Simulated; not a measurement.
# HAs, a composed functional: a self-consistent calculation at fixed positions

Program: an electronic-structure code (development build), plane waves with its own PAW datasets. The cell is a known structure type with other elements put in, at an estimated volume. It was generated, and needn't be a real material.

## Input

Lengths are in Å, energies in eV and positions fractional. Keys for the starting density, mixing and convergence are left out.

```yaml
crystal:
  lattice:
    - [0.0, 2.397127, 2.397127]
    - [2.397127, 0.0, 2.397127]
    - [2.397127, 2.397127, 0.0]
  atoms:
    - { symbol: H, position: [0.0, 0.0, 0.0] }
    - { symbol: As, position: [0.5, 0.5, 0.5] }
kpoints:
  mp_grid: { grid: [6, 6, 6], shift: [0.0, 0.0, 0.0] }
magnetization:
  spin_polarized: false
scf:
  occupations: { method: fermi_dirac }
  lower_state_search: "off"
hamiltonian:
  pseudopotentials: { kind: paw }
  xc: { exchange: { rpbe: 0.58, slater: 0.42 }, correlation: pbe }
basis:
  ecutwfc: 420
```

## Result

- Free energy: -4823.1424 eV per cell, -2411.5712 eV per atom (its zero depends on the PAW datasets)
- Energy extrapolated to zero smearing: -4823.1244 eV per cell
- Valence electrons: 16
- k-points at the start of the run: 16
- Spin: not polarised

Electrons near each atom are the smooth valence density's integral over a sphere (radii in Å: H 0.66, As 1.40). The spheres may overlap, only waves up to 11 Å⁻¹ are summed, and the values aren't ionic charges.

| Atom | Electrons |
|---|---|
| H 1 | 0.49 |
| As 2 | 13.51 |

Long-wave Fourier components of the smooth valence density, as its integral over the cell times exp(-iG·r), in electrons:

| h k l | d, Å | Re | Im |
|---|---|---|---|
| 0 0 1 | 2.768 | -8.82 | 0.00 |
| 0 1 0 | 2.768 | -8.82 | 0.00 |
| 1 0 0 | 2.768 | -8.82 | 0.00 |
| 1 1 1 | 2.768 | -8.82 | 0.00 |
| 0 1 1 | 2.397 | 8.85 | 0.00 |
| 1 0 1 | 2.397 | 8.85 | 0.00 |
| 1 1 0 | 2.397 | 8.85 | 0.00 |
| 1 2 1 | 1.695 | 6.22 | 0.00 |
| 2 1 1 | 1.695 | 6.22 | 0.00 |
| 0 1 -1 | 1.695 | 6.22 | 0.00 |
| 1 0 -1 | 1.695 | 6.22 | 0.00 |
| 1 1 2 | 1.695 | 6.22 | 0.00 |
| 1 -1 0 | 1.695 | 6.22 | 0.00 |
| 0 1 2 | 1.446 | -4.73 | 0.00 |

This state isn't known to be the ground state.
